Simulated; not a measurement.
# Lu4Sb4, r2SCAN: a self-consistent calculation at fixed positions

Program: an electronic-structure code (development build), plane waves with its own PAW datasets. The cell is a known structure type with other elements put in, at an estimated volume. It was generated, and needn't be a real material.

## Input

Lengths are in Å, energies in eV and positions fractional. Keys for the starting density, mixing and convergence are left out.

```yaml
crystal:
  lattice:
    - [6.494629, 0.0, 0.0]
    - [0.0, 4.033865, 0.0]
    - [0.0, 0.0, 7.168956]
  atoms:
    - { symbol: Lu, position: [0.0053, 0.25, 0.2037] }
    - { symbol: Lu, position: [0.4947, 0.75, 0.7037] }
    - { symbol: Lu, position: [0.5053, 0.25, 0.2963] }
    - { symbol: Lu, position: [0.9947, 0.75, 0.7963] }
    - { symbol: Sb, position: [0.1992, 0.25, 0.5808] }
    - { symbol: Sb, position: [0.3008, 0.75, 0.0808] }
    - { symbol: Sb, position: [0.6992, 0.25, 0.9192] }
    - { symbol: Sb, position: [0.8008, 0.75, 0.4192] }
kpoints:
  mp_grid: { grid: [3, 5, 3], shift: [0.5, 0.5, 0.0] }
magnetization:
  spin_polarized: false
scf:
  occupations: { method: fermi_dirac }
  lower_state_search: "off"
hamiltonian:
  pseudopotentials: { kind: paw }
  xc: r2scan
basis:
  ecutwfc: 500
```

## Result

- Free energy: -84977.6989 eV per cell, -10622.2124 eV per atom (its zero depends on the PAW datasets)
- Energy extrapolated to zero smearing: -84977.6754 eV per cell
- Valence electrons: 160
- k-points at the start of the run: 12
- Spin: not polarised

Electrons near each atom are the smooth valence density's integral over a sphere (radii in Å: Lu 1.40, Sb 1.40). The spheres may overlap, only waves up to 11 Å⁻¹ are summed, and the values aren't ionic charges.

| Atom | Electrons |
|---|---|
| Lu 1 | 23.06 |
| Lu 2 | 23.06 |
| Lu 3 | 23.06 |
| Lu 4 | 23.06 |
| Sb 5 | 13.49 |
| Sb 6 | 13.49 |
| Sb 7 | 13.49 |
| Sb 8 | 13.49 |

Long-wave Fourier components of the smooth valence density, as its integral over the cell times exp(-iG·r), in electrons:

| h k l | d, Å | Re | Im |
|---|---|---|---|
| 1 0 1 | 4.813 | 11.0 | 0.00 |
| 1 0 -1 | 4.813 | 11.0 | 0.00 |
| 0 0 2 | 3.584 | -41.6 | 0.00 |
| 0 1 1 | 3.515 | -52.0 | 0.00 |
| 0 1 -1 | 3.515 | 52.0 | 0.00 |
| 2 0 0 | 3.247 | 40.7 | 0.00 |
| 1 0 2 | 3.138 | -31.3 | 0.00 |
| 1 0 -2 | 3.138 | 31.3 | 0.00 |
| 1 1 1 | 3.092 | 29.8 | 0.00 |
| 1 1 -1 | 3.092 | 29.8 | 0.00 |
| 1 -1 1 | 3.092 | -29.8 | 0.00 |
| 1 -1 -1 | 3.092 | -29.8 | 0.00 |
| 2 0 1 | 2.958 | 5.90 | 0.00 |
| 2 0 -1 | 2.958 | -5.90 | 0.00 |

This state isn't known to be the ground state.
